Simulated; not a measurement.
# Cl4Pt8F4, r2SCAN: a self-consistent calculation at fixed positions

Program: an electronic-structure code (development build), plane waves with its own PAW datasets. The cell is a known structure type with other elements put in, at an estimated volume. It was generated, and needn't be a real material.

## Input

Lengths are in Å, energies in eV and positions fractional. Keys for the starting density, mixing and convergence are left out.

```yaml
crystal:
  lattice:
    - [7.15653, 0.0, 0.0]
    - [0.0, 6.888563, 0.0]
    - [0.0, 0.0, 5.389039]
  atoms:
    - { symbol: Cl, position: [0.0257, 0.25, 0.63381] }
    - { symbol: Cl, position: [0.4743, 0.75, 0.13381] }
    - { symbol: Cl, position: [0.5257, 0.25, 0.86619] }
    - { symbol: Cl, position: [0.9743, 0.75, 0.36619] }
    - { symbol: Pt, position: [0.18212, 0.05092, 0.09147] }
    - { symbol: Pt, position: [0.31788, 0.94908, 0.59147] }
    - { symbol: Pt, position: [0.68212, 0.44908, 0.40853] }
    - { symbol: Pt, position: [0.81788, 0.55092, 0.90853] }
    - { symbol: Pt, position: [0.81788, 0.94908, 0.90853] }
    - { symbol: Pt, position: [0.68212, 0.05092, 0.40853] }
    - { symbol: Pt, position: [0.31788, 0.55092, 0.59147] }
    - { symbol: Pt, position: [0.18212, 0.44908, 0.09147] }
    - { symbol: F, position: [0.3801, 0.25, 0.3655] }
    - { symbol: F, position: [0.1199, 0.75, 0.8655] }
    - { symbol: F, position: [0.8801, 0.25, 0.1345] }
    - { symbol: F, position: [0.6199, 0.75, 0.6345] }
kpoints:
  mp_grid: { grid: [3, 3, 4], shift: [0.0, 0.5, 0.5] }
magnetization:
  spin_polarized: false
scf:
  occupations: { method: fermi_dirac }
  lower_state_search: "off"
hamiltonian:
  pseudopotentials: { kind: paw }
  xc: r2scan
basis:
  ecutwfc: 500
```

## Result

- Free energy: -107848.7360 eV per cell, -6740.5460 eV per atom (its zero depends on the PAW datasets)
- Energy extrapolated to zero smearing: -107848.2320 eV per cell
- Valence electrons: 200
- k-points at the start of the run: 8
- Spin: not polarised

Electrons near each atom are the smooth valence density's integral over a sphere (radii in Å: Cl 1.28, Pt 1.40, F 0.96). The spheres may overlap, only waves up to 11 Å⁻¹ are summed, and the values aren't ionic charges.

| Atom | Electrons |
|---|---|
| Cl 1 | 6.09 |
| Cl 2 | 6.09 |
| Cl 3 | 6.09 |
| Cl 4 | 6.09 |
| Pt 5 | 16.58 |
| Pt 6 | 16.58 |
| Pt 7 | 16.58 |
| Pt 8 | 16.58 |
| Pt 9 | 16.58 |
| Pt 10 | 16.58 |
| Pt 11 | 16.58 |
| Pt 12 | 16.58 |
| F 13 | 6.65 |
| F 14 | 6.65 |
| F 15 | 6.65 |
| F 16 | 6.65 |

Long-wave Fourier components of the smooth valence density, as its integral over the cell times exp(-iG·r), in electrons:

| h k l | d, Å | Re | Im |
|---|---|---|---|
| 1 0 1 | 4.305 | 37.3 | 0.00 |
| 1 0 -1 | 4.305 | 37.3 | 0.00 |
| 0 1 1 | 4.245 | -22.6 | 0.00 |
| 0 1 -1 | 4.245 | 22.6 | 0.00 |
| 1 1 1 | 3.651 | -11.8 | 0.00 |
| 1 1 -1 | 3.651 | -11.8 | 0.00 |
| 1 -1 1 | 3.651 | 11.8 | 0.00 |
| 1 -1 -1 | 3.651 | 11.8 | 0.00 |
| 2 0 0 | 3.578 | -47.6 | 0.00 |
| 0 2 0 | 3.444 | 38.1 | 0.00 |
| 2 1 0 | 3.175 | -4.17 | 0.00 |
| 2 -1 0 | 3.175 | 4.17 | 0.00 |
| 2 0 1 | 2.981 | -15.9 | 0.00 |
| 2 0 -1 | 2.981 | 15.9 | 0.00 |

This state isn't known to be the ground state.
